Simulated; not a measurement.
# TiO3Eu, a composed functional: a self-consistent calculation at fixed positions

Program: an electronic-structure code (development build), plane waves with its own PAW datasets. The cell is strained, with displaced atoms. It was generated, and needn't be a real material.

## Input

Lengths are in Å, energies in eV and positions fractional. Keys for the starting density, mixing and convergence are left out.

```yaml
crystal:
  lattice:
    - [3.819421, -0.040838, 0.098319]
    - [-0.040838, 3.758889, -0.009438]
    - [0.098319, -0.009438, 3.803608]
  atoms:
    - { symbol: Ti, position: [0.514901, 0.508152, 0.497168], spin: 1.0 }
    - { symbol: O, position: [0.503533, 0.510706, 0.982705] }
    - { symbol: O, position: [0.008079, 0.49204, 0.493671] }
    - { symbol: O, position: [0.488735, 0.001446, 0.501366] }
    - { symbol: Eu, position: [0.994347, 0.005814, 0.984718], spin: -7.0 }
kpoints:
  mp_grid: { grid: [3, 3, 3], shift: [0, 0, 0] }
magnetization:
  spin_polarized: true
scf:
  occupations: { method: fermi_dirac }
hamiltonian:
  pseudopotentials: { kind: paw }
  xc:
    exchange: pbe
    correlation: pbe
    exx: { coeff: 0.258, omega: 0.331 }
basis:
  ecutwfc: 420
```

## Result

The hybrid ran on the mesh above. Its free energy and density were then corrected to a 5×5×5 mesh, by adding the change that a PBE run showed between the two meshes.

- Free energy: -12977.5809 eV per cell, -2595.5162 eV per atom (its zero depends on the PAW datasets)
- Valence electrons: 47
- k-points at the start of the run: 14
- Spin: collinear
- Total spin moment of the cell: about -7.1 μB

Electrons near each atom are the smooth valence density's integral over a sphere (radii in Å: Ti 1.40, O 0.95, Eu 1.40). The spheres may overlap, only waves up to 11 Å⁻¹ are summed, and the values aren't ionic charges. The spin moments are the program's own, from other spheres that don't overlap.

| Atom | Electrons | Spin moment, μB |
|---|---|---|
| Ti 1 | 12.64 | -0.08 |
| O 2 | 5.85 | 0.02 |
| O 3 | 5.84 | 0.02 |
| O 4 | 5.86 | 0.02 |
| Eu 5 | 14.89 | -6.71 |

Long-wave Fourier components of the smooth valence density, as the integral over the cell of the density times exp(-iG·r), in electrons:

| h k l | d, Å | Re | Im |
|---|---|---|---|
| 1 0 0 | 3.815 | -1.76 | 0.70 |
| 0 0 1 | 3.800 | -1.88 | 1.38 |
| 0 1 0 | 3.758 | -1.78 | 0.05 |
| 1 0 1 | 2.764 | 11.4 | 0.62 |
| 1 -1 0 | 2.706 | 11.2 | 0.65 |
| 0 1 -1 | 2.678 | 11.1 | -0.82 |
| 0 1 1 | 2.667 | 11.0 | 0.57 |
| 1 1 0 | 2.649 | 10.9 | -1.57 |
| 1 0 -1 | 2.626 | 10.9 | 0.02 |
| 1 -1 1 | 2.247 | 12.3 | 1.93 |
| 1 1 1 | 2.207 | 12.2 | 1.75 |
| 1 -1 -1 | 2.164 | 11.8 | -0.24 |
| 1 1 -1 | 2.140 | 11.6 | -0.37 |
| 2 0 0 | 1.907 | 18.5 | -0.43 |

This state isn't known to be the ground state. The atoms' spin moments are those before the correction to the finer mesh. A hybrid can settle in a wrong state on a partly filled d or f shell, so these values are doubtful.
